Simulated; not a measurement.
# Ag2Eu2F8, PBE: a self-consistent calculation at fixed positions

Program: an electronic-structure code (development build), plane waves with its own PAW datasets. The cell is a known structure type with other elements put in, then strained and with its atoms displaced. It was generated, and needn't be a real material.

## Input

Lengths are in Å, energies in eV and positions fractional. Keys for the starting density, mixing and convergence are left out.

```yaml
crystal:
  lattice:
    - [0.004144, 5.643383, -0.017485]
    - [5.624184, 0.004144, 0.005145]
    - [2.809302, 2.840285, -5.270872]
  atoms:
    - { symbol: Ag, position: [0.488841, 0.001097, 0.008022] }
    - { symbol: Ag, position: [0.999509, 0.495476, 0.992341] }
    - { symbol: Eu, position: [0.242649, 0.253817, 0.504756] }
    - { symbol: Eu, position: [0.742106, 0.752965, 0.482036] }
    - { symbol: F, position: [0.802047, 0.307152, 0.729459] }
    - { symbol: F, position: [0.279123, 0.4413, 0.762] }
    - { symbol: F, position: [0.461156, 0.955478, 0.759859] }
    - { symbol: F, position: [0.955203, 0.790007, 0.748468] }
    - { symbol: F, position: [0.70919, 0.533133, 0.252867] }
    - { symbol: F, position: [0.220819, 0.721329, 0.242923] }
    - { symbol: F, position: [0.012051, 0.213538, 0.262618] }
    - { symbol: F, position: [0.532219, 0.028437, 0.252937] }
kpoints:
  mp_grid: { grid: [4, 4, 4], shift: [0.0, 0.0, 0.0] }
magnetization:
  spin_polarized: false
scf:
  occupations: { method: fermi_dirac }
  lower_state_search: "off"
hamiltonian:
  pseudopotentials: { kind: paw }
  xc: pbe
basis:
  ecutwfc: 420
```

## Result

- Free energy: -39170.1171 eV per cell, -3264.1764 eV per atom (its zero depends on the PAW datasets)
- Energy extrapolated to zero smearing: -39169.2224 eV per cell
- Valence electrons: 128
- k-points at the start of the run: 36
- Spin: not polarised

Electrons near each atom are the smooth valence density's integral over a sphere (radii in Å: Ag 1.40, Eu 1.40, F 0.96). The spheres may overlap, only waves up to 11 Å⁻¹ are summed, and the values aren't ionic charges.

| Atom | Electrons |
|---|---|
| Ag 1 | 19.55 |
| Ag 2 | 19.41 |
| Eu 3 | 14.70 |
| Eu 4 | 14.71 |
| F 5 | 6.76 |
| F 6 | 6.84 |
| F 7 | 6.81 |
| F 8 | 6.79 |
| F 9 | 6.79 |
| F 10 | 6.87 |
| F 11 | 6.81 |
| F 12 | 6.84 |

Long-wave Fourier components of the smooth valence density, as its integral over the cell times exp(-iG·r), in electrons:

| h k l | d, Å | Re | Im |
|---|---|---|---|
| 0 0 1 | 5.265 | 5.07 | -1.17 |
| 1 0 1 | 4.987 | 1.52 | 0.10 |
| 0 1 0 | 4.965 | -0.20 | -0.67 |
| 1 0 0 | 4.961 | 0.52 | -0.32 |
| 0 1 1 | 4.957 | 2.53 | -1.43 |
| 1 1 1 | 3.987 | -19.7 | -1.58 |
| 1 -1 0 | 3.981 | -19.6 | 1.32 |
| 1 -1 1 | 3.184 | -45.7 | -1.16 |
| 1 1 2 | 3.183 | -45.6 | -3.57 |
| 1 1 0 | 3.174 | -47.1 | -4.08 |
| 1 -1 -1 | 3.167 | -46.6 | -2.78 |
| 1 0 2 | 2.989 | -1.50 | -0.09 |
| 0 1 -1 | 2.980 | -1.78 | 2.76 |
| 0 1 2 | 2.975 | -2.54 | -2.62 |

This state isn't known to be the ground state.
